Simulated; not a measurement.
# DyC4O4, r2SCAN: a self-consistent calculation at fixed positions

Program: an electronic-structure code (development build), plane waves with its own PAW datasets. The system is an isolated atom, molecule or cluster in a periodic box.

## Input

Lengths are in Å, energies in eV and positions fractional. Keys for the starting density, mixing and convergence are left out.

```yaml
crystal:
  lattice:
    - [14.271314, 0.0, 0.0]
    - [0.0, 14.271314, 0.0]
    - [0.0, 0.0, 14.271314]
  atoms:
    - { symbol: Dy, position: [0.5, 0.5, 0.5] }
    - { symbol: C, position: [0.606379097, 0.606379097, 0.606379097] }
    - { symbol: O, position: [0.652902691, 0.652902691, 0.652902691] }
    - { symbol: C, position: [0.606379097, 0.393620903, 0.393620903] }
    - { symbol: O, position: [0.652902691, 0.347097309, 0.347097309] }
    - { symbol: C, position: [0.393620903, 0.606379097, 0.393620903] }
    - { symbol: O, position: [0.347097309, 0.652902691, 0.347097309] }
    - { symbol: C, position: [0.393620903, 0.393620903, 0.606379097] }
    - { symbol: O, position: [0.347097309, 0.347097309, 0.652902691] }
kpoints:
  mp_grid: { grid: [1, 1, 1], shift: [0.0, 0.0, 0.0] }
magnetization:
  spin_polarized: false
scf:
  occupations: { method: gaussian, width: 0.1506 }
hamiltonian:
  pseudopotentials: { kind: paw }
  xc: r2scan
basis:
  ecutwfc: 500
```

## Result

- Free energy: -13886.2095 eV per cell, -1542.9122 eV per atom (its zero depends on the PAW datasets)
- Energy extrapolated to zero smearing: -13886.0068 eV per cell
- Valence electrons: 60
- k-points at the start of the run: 1 (the crystal's symmetry wasn't imposed)
- Spin: not polarised

Electrons near each atom are the smooth valence density's integral over a sphere (radii in Å: Dy 1.40, C 1.06, O 0.95). The spheres may overlap, only waves up to 11 Å⁻¹ are summed, and the values aren't ionic charges.

| Atom | Electrons |
|---|---|
| Dy 1 | 17.84 |
| C 2 | 4.72 |
| O 3 | 5.98 |
| C 4 | 4.72 |
| O 5 | 5.98 |
| C 6 | 4.72 |
| O 7 | 5.98 |
| C 8 | 4.72 |
| O 9 | 5.99 |

Long-wave Fourier components of the smooth valence density, as its integral over the cell times exp(-iG·r), in electrons:

| h k l | d, Å | Re | Im |
|---|---|---|---|
| 0 0 1 | 14.271 | -45.1 | 0.00 |
| 0 1 0 | 14.271 | -45.1 | 0.00 |
| 1 0 0 | 14.271 | -45.1 | 0.00 |
| 0 1 1 | 10.091 | 35.8 | 0.00 |
| 0 1 -1 | 10.091 | 35.8 | 0.00 |
| 1 0 1 | 10.091 | 35.8 | 0.00 |
| 1 0 -1 | 10.091 | 35.8 | 0.00 |
| 1 1 0 | 10.091 | 35.8 | 0.00 |
| 1 -1 0 | 10.091 | 35.8 | 0.00 |
| 1 1 1 | 8.239 | -29.8 | -16.3 |
| 1 1 -1 | 8.239 | -29.8 | 16.3 |
| 1 -1 1 | 8.239 | -29.8 | 16.3 |
| 1 -1 -1 | 8.239 | -29.8 | -16.3 |
| 0 0 2 | 7.136 | 13.4 | 0.00 |

This state isn't known to be the ground state.
